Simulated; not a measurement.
# FClNa3, r2SCAN: a self-consistent calculation at fixed positions

Program: an electronic-structure code (development build), plane waves with its own PAW datasets. The cell is a known structure type with other elements put in, then strained and with its atoms displaced. It was generated, and needn't be a real material.

## Input

Lengths are in Å, energies in eV and positions fractional. Keys for the starting density, mixing and convergence are left out.

```yaml
crystal:
  lattice:
    - [4.753441, -0.010894, 0.024167]
    - [-0.010894, 4.669759, 0.019179]
    - [0.024167, 0.019179, 4.651425]
  atoms:
    - { symbol: F, position: [0.992397, 0.998709, 0.00345] }
    - { symbol: Cl, position: [0.506517, 0.512564, 0.478074] }
    - { symbol: Na, position: [0.487116, 0.955968, 0.990897] }
    - { symbol: Na, position: [0.012393, 0.46633, 0.93945] }
    - { symbol: Na, position: [0.008551, 0.971941, 0.488467] }
kpoints:
  mp_grid: { grid: [4, 4, 4], shift: [0.5, 0.5, 0.0] }
magnetization:
  spin_polarized: false
scf:
  occupations: { method: gaussian, width: 0.1038 }
  lower_state_search: "off"
hamiltonian:
  pseudopotentials: { kind: paw }
  xc: r2scan
basis:
  ecutwfc: 500
```

## Result

- Free energy: -6364.5274 eV per cell, -1272.9055 eV per atom (its zero depends on the PAW datasets)
- Energy extrapolated to zero smearing: -6364.5204 eV per cell
- Valence electrons: 41
- k-points at the start of the run: 32
- Spin: not polarised

Electrons near each atom are the smooth valence density's integral over a sphere (radii in Å: F 0.96, Cl 1.28, Na 1.40). The spheres may overlap, only waves up to 11 Å⁻¹ are summed, and the values aren't ionic charges.

| Atom | Electrons |
|---|---|
| F 1 | 6.73 |
| Cl 2 | 6.17 |
| Na 3 | 8.26 |
| Na 4 | 8.30 |
| Na 5 | 8.28 |

Long-wave Fourier components of the smooth valence density, as its integral over the cell times exp(-iG·r), in electrons:

| h k l | d, Å | Re | Im |
|---|---|---|---|
| 1 0 0 | 4.753 | 8.71 | -1.10 |
| 0 1 0 | 4.670 | 8.49 | 2.29 |
| 0 0 1 | 4.651 | 8.24 | 1.84 |
| 1 0 1 | 3.342 | 2.74 | 1.52 |
| 1 -1 0 | 3.339 | 3.23 | 2.14 |
| 1 1 0 | 3.323 | 3.39 | -2.66 |
| 0 1 1 | 3.309 | 3.96 | -3.15 |
| 1 0 -1 | 3.307 | 2.22 | -2.64 |
| 0 1 -1 | 3.282 | 2.79 | 1.25 |
| 1 1 1 | 2.721 | -15.4 | -6.82 |
| 1 -1 1 | 2.714 | -16.6 | 0.87 |
| 1 -1 -1 | 2.711 | -15.0 | 8.06 |
| 1 1 -1 | 2.687 | -16.2 | 0.50 |
| 2 0 0 | 2.377 | 24.7 | -0.34 |

This state isn't known to be the ground state.
